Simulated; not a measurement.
# Ag4Pr2, a composed functional: a self-consistent calculation at fixed positions

Program: an electronic-structure code (development build), plane waves with its own PAW datasets. The cell is a known structure type with other elements put in, then strained and with its atoms displaced. It was generated, and needn't be a real material.

## Input

Lengths are in Å, energies in eV and positions fractional. Keys for the starting density, mixing and convergence are left out.

```yaml
crystal:
  lattice:
    - [4.446513, -0.074618, -0.042576]
    - [-0.067278, 3.985228, -0.00693]
    - [-1.961226, 0.017514, 8.230453]
  atoms:
    - { symbol: Ag, position: [0.072499, 0.30935, 0.602537] }
    - { symbol: Ag, position: [0.02862, 0.782052, 0.413231] }
    - { symbol: Pr, position: [0.367692, 0.272918, 0.298877] }
    - { symbol: Pr, position: [0.576345, 0.763032, 0.715756] }
    - { symbol: Ag, position: [0.839304, 0.195068, 0.027003] }
    - { symbol: Ag, position: [0.213074, 0.844077, 0.012543] }
kpoints:
  mp_grid: { grid: [4, 5, 3], shift: [0.0, 0.5, 0.5] }
magnetization:
  spin_polarized: false
scf:
  occupations: { method: fermi_dirac, width: 0.0141 }
  lower_state_search: "off"
hamiltonian:
  pseudopotentials: { kind: paw }
  xc: { exchange: { slater: 0.11, rpbe: 0.89 }, correlation: pbe }
basis:
  ecutwfc: 420
```

## Result

- Free energy: -44136.8060 eV per cell, -7356.1343 eV per atom (its zero depends on the PAW datasets)
- Energy extrapolated to zero smearing: -44136.7901 eV per cell
- Valence electrons: 102
- k-points at the start of the run: 31
- Spin: not polarised

Electrons near each atom are the smooth valence density's integral over a sphere (radii in Å: Ag 1.40, Pr 1.40). The spheres may overlap, only waves up to 11 Å⁻¹ are summed, and the values aren't ionic charges.

| Atom | Electrons |
|---|---|
| Ag 1 | 18.29 |
| Ag 2 | 18.33 |
| Pr 3 | 10.48 |
| Pr 4 | 10.40 |
| Ag 5 | 18.29 |
| Ag 6 | 18.29 |

Long-wave Fourier components of the smooth valence density, as its integral over the cell times exp(-iG·r), in electrons:

| h k l | d, Å | Re | Im |
|---|---|---|---|
| 0 0 1 | 8.211 | 0.01 | -2.70 |
| 1 0 0 | 4.314 | 27.8 | -13.9 |
| 1 0 -1 | 4.266 | -3.25 | 9.79 |
| 0 0 2 | 4.106 | 26.7 | -7.28 |
| 0 1 0 | 3.983 | 10.4 | -0.89 |
| 0 1 -1 | 3.590 | 13.9 | 2.38 |
| 0 1 1 | 3.579 | 15.0 | -6.64 |
| 1 0 1 | 3.488 | -12.9 | 3.41 |
| 1 0 -2 | 3.413 | 26.3 | -0.98 |
| 1 -1 0 | 2.977 | -8.16 | 2.66 |
| 1 -1 -1 | 2.958 | 2.03 | 0.94 |
| 1 1 0 | 2.879 | 12.7 | -4.25 |
| 1 1 -1 | 2.867 | 9.73 | 0.00 |
| 0 1 -2 | 2.865 | 29.1 | -2.35 |

This state isn't known to be the ground state.
